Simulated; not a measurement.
# B2Sc, PBE: a self-consistent calculation at fixed positions

Program: an electronic-structure code (development build), plane waves with its own PAW datasets. The cell is a known structure type with other elements put in, then strained and with its atoms displaced. It was generated, and needn't be a real material.

## Input

Lengths are in Å, energies in eV and positions fractional. Keys for the starting density, mixing and convergence are left out.

```yaml
crystal:
  lattice:
    - [3.176544, 0.024919, -0.013912]
    - [-1.566692, 2.704912, 0.02513]
    - [-0.015893, 0.023973, 3.596039]
  atoms:
    - { symbol: B, position: [0.343853, 0.683496, 0.486743] }
    - { symbol: B, position: [0.668556, 0.327794, 0.498395] }
    - { symbol: Sc, position: [0.984736, 0.994647, 0.002501] }
kpoints:
  mp_grid: { grid: [6, 7, 5], shift: [0.0, 0.0, 0.5] }
magnetization:
  spin_polarized: false
scf:
  occupations: { method: fermi_dirac, width: 0.0981 }
  lower_state_search: "off"
hamiltonian:
  pseudopotentials: { kind: paw }
  xc: pbe
basis:
  ecutwfc: 420
```

## Result

- Free energy: -2450.1017 eV per cell, -816.7006 eV per atom (its zero depends on the PAW datasets)
- Energy extrapolated to zero smearing: -2450.0849 eV per cell
- Valence electrons: 17
- k-points at the start of the run: 106
- Spin: not polarised

Electrons near each atom are the smooth valence density's integral over a sphere (radii in Å: B 1.15, Sc 1.40). The spheres may overlap, only waves up to 11 Å⁻¹ are summed, and the values aren't ionic charges.

| Atom | Electrons |
|---|---|
| B 1 | 3.14 |
| B 2 | 3.14 |
| Sc 3 | 9.85 |

Long-wave Fourier components of the smooth valence density, as its integral over the cell times exp(-iG·r), in electrons:

| h k l | d, Å | Re | Im |
|---|---|---|---|
| 0 0 1 | 3.596 | 3.74 | -0.29 |
| 1 0 0 | 2.761 | 4.54 | 0.62 |
| 1 -1 0 | 2.723 | 4.48 | 0.37 |
| 0 1 0 | 2.717 | 4.74 | 0.23 |
| 1 0 -1 | 2.191 | 5.37 | 0.43 |
| 1 0 1 | 2.189 | 5.28 | 0.37 |
| 1 -1 -1 | 2.186 | 5.29 | 0.32 |
| 0 1 1 | 2.182 | 5.22 | 0.09 |
| 1 -1 1 | 2.156 | 5.27 | 0.24 |
| 0 1 -1 | 2.154 | 5.00 | 0.17 |
| 0 0 2 | 1.798 | 4.01 | -0.04 |
| 2 -1 0 | 1.588 | 2.85 | 0.41 |
| 1 1 0 | 1.584 | 2.80 | 0.34 |
| 1 -2 0 | 1.563 | 2.70 | 0.08 |

This state isn't known to be the ground state.
